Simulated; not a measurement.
# Cu5Ce, PBE: a self-consistent calculation at fixed positions

Program: an electronic-structure code (development build), plane waves with its own PAW datasets. The cell matches entry 1540248 of the Crystallography Open Database, at 1.036 times its volume per atom.

## Input

Lengths are in Å, energies in eV and positions fractional. Keys for the starting density, mixing and convergence are left out.

```yaml
crystal:
  lattice:
    - [5.20752094, 0.0, 0.0]
    - [-2.60376047, 4.50984264, 0.0]
    - [0.0, 0.0, 4.15549446]
  atoms:
    - { symbol: Cu, position: [0.3333, 0.6667, 0.0], spin: 1.0 }
    - { symbol: Cu, position: [0.6666, 0.3333, 0.0], spin: -1.0 }
    - { symbol: Cu, position: [0.5, 0.0, 0.5], spin: 1.0 }
    - { symbol: Cu, position: [0.5, 0.5, 0.5], spin: -1.0 }
    - { symbol: Cu, position: [0.0, 0.5, 0.5], spin: 1.0 }
    - { symbol: Ce, position: [0.0, 0.0, 0.0], spin: -1.0 }
kpoints:
  mp_grid: { grid: [4, 4, 4], shift: [0.0, 0.0, 0.0] }
magnetization:
  spin_polarized: true
scf:
  occupations: { method: tetrahedron }
  lower_state_search: "off"
hamiltonian:
  pseudopotentials: { kind: paw }
  xc: pbe
basis:
  ecutwfc: 420
```

## Result

- Free energy: -39702.0774 eV per cell, -6617.0129 eV per atom (its zero depends on the PAW datasets)
- Valence electrons: 107
- k-points at the start of the run: 30
- Spin: collinear
- Total spin moment of the cell: about -1.2 μB

Electrons near each atom are the smooth valence density's integral over a sphere (radii in Å: Cu 1.40, Ce 1.40). The spheres may overlap, only waves up to 11 Å⁻¹ are summed, and the values aren't ionic charges. The spin moments are the program's own, from other spheres that don't overlap.

| Atom | Electrons | Spin moment, μB |
|---|---|---|
| Cu 1 | 18.63 | -0.01 |
| Cu 2 | 18.63 | -0.01 |
| Cu 3 | 18.61 | -0.01 |
| Cu 4 | 18.61 | -0.01 |
| Cu 5 | 18.61 | -0.01 |
| Ce 6 | 9.25 | -0.88 |

Long-wave Fourier components of the smooth valence density, as its integral over the cell times exp(-iG·r), in electrons:

| h k l | d, Å | Re | Im |
|---|---|---|---|
| 1 0 0 | 4.510 | -26.0 | -0.01 |
| 1 -1 0 | 4.510 | -26.0 | -0.01 |
| 0 1 0 | 4.510 | -25.9 | 0.00 |
| 0 0 1 | 4.155 | -9.35 | 0.00 |
| 1 0 1 | 3.056 | 4.71 | 0.00 |
| 1 0 -1 | 3.056 | 4.71 | 0.00 |
| 1 -1 1 | 3.056 | 4.71 | 0.00 |
| 1 -1 -1 | 3.056 | 4.71 | 0.00 |
| 0 1 1 | 3.056 | 4.72 | 0.00 |
| 0 1 -1 | 3.056 | 4.72 | 0.00 |
| 2 -1 0 | 2.604 | 16.9 | 0.02 |
| 1 1 0 | 2.604 | 16.9 | 0.01 |
| 1 -2 0 | 2.604 | 16.9 | 0.01 |
| 2 0 0 | 2.255 | 27.2 | -0.01 |

This state isn't known to be the ground state. An open f shell has many self-consistent states, and a run often ends in a higher one.
